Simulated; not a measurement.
# P8N6, PBE: a self-consistent calculation at fixed positions

Program: an electronic-structure code (development build), plane waves with its own PAW datasets. The cell is a known structure type with other elements put in, then strained and with its atoms displaced. It was generated, and needn't be a real material.

## Input

Lengths are in Å, energies in eV and positions fractional. Keys for the starting density, mixing and convergence are left out.

```yaml
crystal:
  lattice:
    - [-3.699399, 3.74161, 3.732269]
    - [3.637462, -3.697437, 3.626158]
    - [3.760612, 3.758649, -3.688095]
  atoms:
    - { symbol: P, position: [0.157589, 0.162154, 0.17545] }
    - { symbol: P, position: [0.831103, 0.503321, 0.016116] }
    - { symbol: P, position: [0.48926, 0.947422, 0.310142] }
    - { symbol: P, position: [0.026778, 0.859046, 0.514257] }
    - { symbol: P, position: [0.316623, 0.452249, 0.014811] }
    - { symbol: P, position: [0.67836, 0.676125, 0.682083] }
    - { symbol: P, position: [0.028694, 0.371845, 0.543432] }
    - { symbol: P, position: [0.483752, 0.015475, 0.804848] }
    - { symbol: "N", position: [0.170061, 0.576543, 0.284724] }
    - { symbol: "N", position: [0.420748, 0.231838, 0.624192] }
    - { symbol: "N", position: [0.792267, 0.953734, 0.155204] }
    - { symbol: "N", position: [0.123307, 0.742401, 0.868291] }
    - { symbol: "N", position: [0.668617, 0.444373, 0.295007] }
    - { symbol: "N", position: [0.853167, 0.106213, 0.738588] }
kpoints:
  mp_grid: { grid: [4, 4, 4], shift: [0.5, 0.0, 0.0] }
magnetization:
  spin_polarized: false
scf:
  occupations: { method: fermi_dirac }
  lower_state_search: "off"
hamiltonian:
  pseudopotentials: { kind: paw }
  xc: pbe
basis:
  ecutwfc: 420
```

## Result

- Free energy: -8324.3539 eV per cell, -594.5967 eV per atom (its zero depends on the PAW datasets)
- Energy extrapolated to zero smearing: -8324.2356 eV per cell
- Valence electrons: 70
- k-points at the start of the run: 32
- Spin: not polarised

Electrons near each atom are the smooth valence density's integral over a sphere (radii in Å: P 1.39, N 1.02). The spheres may overlap, only waves up to 11 Å⁻¹ are summed, and the values aren't ionic charges.

| Atom | Electrons |
|---|---|
| P 1 | 3.99 |
| P 2 | 4.09 |
| P 3 | 3.85 |
| P 4 | 3.97 |
| P 5 | 4.07 |
| P 6 | 3.85 |
| P 7 | 3.88 |
| P 8 | 4.10 |
| N 9 | 4.49 |
| N 10 | 4.43 |
| N 11 | 4.37 |
| N 12 | 4.37 |
| N 13 | 4.36 |
| N 14 | 4.36 |

Long-wave Fourier components of the smooth valence density, as its integral over the cell times exp(-iG·r), in electrons:

| h k l | d, Å | Re | Im |
|---|---|---|---|
| 0 0 1 | 5.310 | 0.00 | -0.75 |
| 1 0 0 | 5.284 | 3.56 | 0.83 |
| 1 0 -1 | 5.261 | 1.98 | 0.35 |
| 1 -1 0 | 5.223 | -1.63 | -1.14 |
| 0 1 -1 | 5.220 | -1.94 | -2.65 |
| 0 1 0 | 5.173 | -0.04 | -0.76 |
| 1 -1 1 | 3.749 | 1.91 | 1.78 |
| 1 -1 -1 | 3.698 | -2.99 | 3.02 |
| 1 1 -1 | 3.679 | 2.96 | 1.38 |
| 1 0 1 | 3.065 | 2.20 | 0.35 |
| 0 1 -2 | 3.058 | 2.80 | 4.09 |
| 1 0 -2 | 3.052 | -0.80 | -4.50 |
| 2 -1 0 | 3.049 | -2.91 | 9.30 |
| 2 0 -1 | 3.037 | -0.30 | -5.17 |

This state isn't known to be the ground state.
